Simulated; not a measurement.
# Ba2B2O6Mg, PBE: a self-consistent calculation at fixed positions

Program: an electronic-structure code (development build), plane waves with its own PAW datasets. The cell is strained, with displaced atoms. It was generated, and needn't be a real material.

## Input

Lengths are in Å, energies in eV and positions fractional. Keys for the starting density, mixing and convergence are left out.

```yaml
crystal:
  lattice:
    - [2.675571, 4.686365, -0.027945]
    - [-2.616144, 4.652055, -0.028763]
    - [-0.018966, -3.14655, 5.564256]
  atoms:
    - { symbol: Ba, position: [0.240387, 0.213525, 0.676165] }
    - { symbol: Ba, position: [0.768199, 0.802634, 0.316179] }
    - { symbol: B, position: [0.393737, 0.442757, 0.235507] }
    - { symbol: B, position: [0.595356, 0.582368, 0.757141] }
    - { symbol: O, position: [0.254289, 0.693431, 0.22027] }
    - { symbol: O, position: [0.265956, 0.277046, 0.24526] }
    - { symbol: O, position: [0.7095, 0.254303, 0.241125] }
    - { symbol: O, position: [0.737706, 0.297628, 0.758715] }
    - { symbol: O, position: [0.300838, 0.737922, 0.768674] }
    - { symbol: O, position: [0.733399, 0.756264, 0.782338] }
    - { symbol: Mg, position: [0.008383, 0.034471, 0.010289] }
kpoints:
  mp_grid: { grid: [4, 4, 3], shift: [0.5, 0.5, 0.5] }
magnetization:
  spin_polarized: false
scf:
  occupations: { method: fermi_dirac }
  lower_state_search: "off"
hamiltonian:
  pseudopotentials: { kind: paw }
  xc: pbe
basis:
  ecutwfc: 420
```

## Result

- Free energy: -17553.2081 eV per cell, -1595.7462 eV per atom (its zero depends on the PAW datasets)
- Energy extrapolated to zero smearing: -17553.2081 eV per cell
- Valence electrons: 72
- k-points at the start of the run: 24
- Spin: not polarised

Electrons near each atom are the smooth valence density's integral over a sphere (radii in Å: Ba 1.40, B 1.15, O 0.95, Mg 1.40). The spheres may overlap, only waves up to 11 Å⁻¹ are summed, and the values aren't ionic charges.

| Atom | Electrons |
|---|---|
| Ba 1 | 7.43 |
| Ba 2 | 7.45 |
| B 3 | 6.05 |
| B 4 | 5.68 |
| O 5 | 6.08 |
| O 6 | 5.88 |
| O 7 | 5.82 |
| O 8 | 5.95 |
| O 9 | 5.87 |
| O 10 | 5.86 |
| Mg 11 | 9.27 |

Long-wave Fourier components of the smooth valence density, as the integral over the cell of the density times exp(-iG·r), in electrons:

| h k l | d, Å | Re | Im |
|---|---|---|---|
| 0 0 1 | 5.545 | 6.64 | -0.73 |
| 1 1 -1 | 4.509 | -0.60 | -1.52 |
| 1 0 0 | 4.453 | 1.47 | -0.43 |
| 0 1 0 | 4.407 | 3.09 | -1.71 |
| 1 0 -1 | 4.055 | 9.98 | 1.13 |
| 1 1 0 | 4.050 | 9.33 | 0.12 |
| 0 1 -1 | 4.022 | 9.16 | 0.23 |
| 1 1 -2 | 3.124 | 1.99 | -0.82 |
| 1 0 1 | 3.085 | 1.93 | -1.56 |
| 0 1 1 | 3.069 | 1.08 | 0.59 |
| 0 0 2 | 2.772 | -24.4 | -0.31 |
| 1 0 -2 | 2.709 | 18.7 | 0.51 |
| 0 1 -2 | 2.700 | 16.9 | -0.89 |
| 2 1 -1 | 2.698 | 6.74 | -2.20 |

This state isn't known to be the ground state.
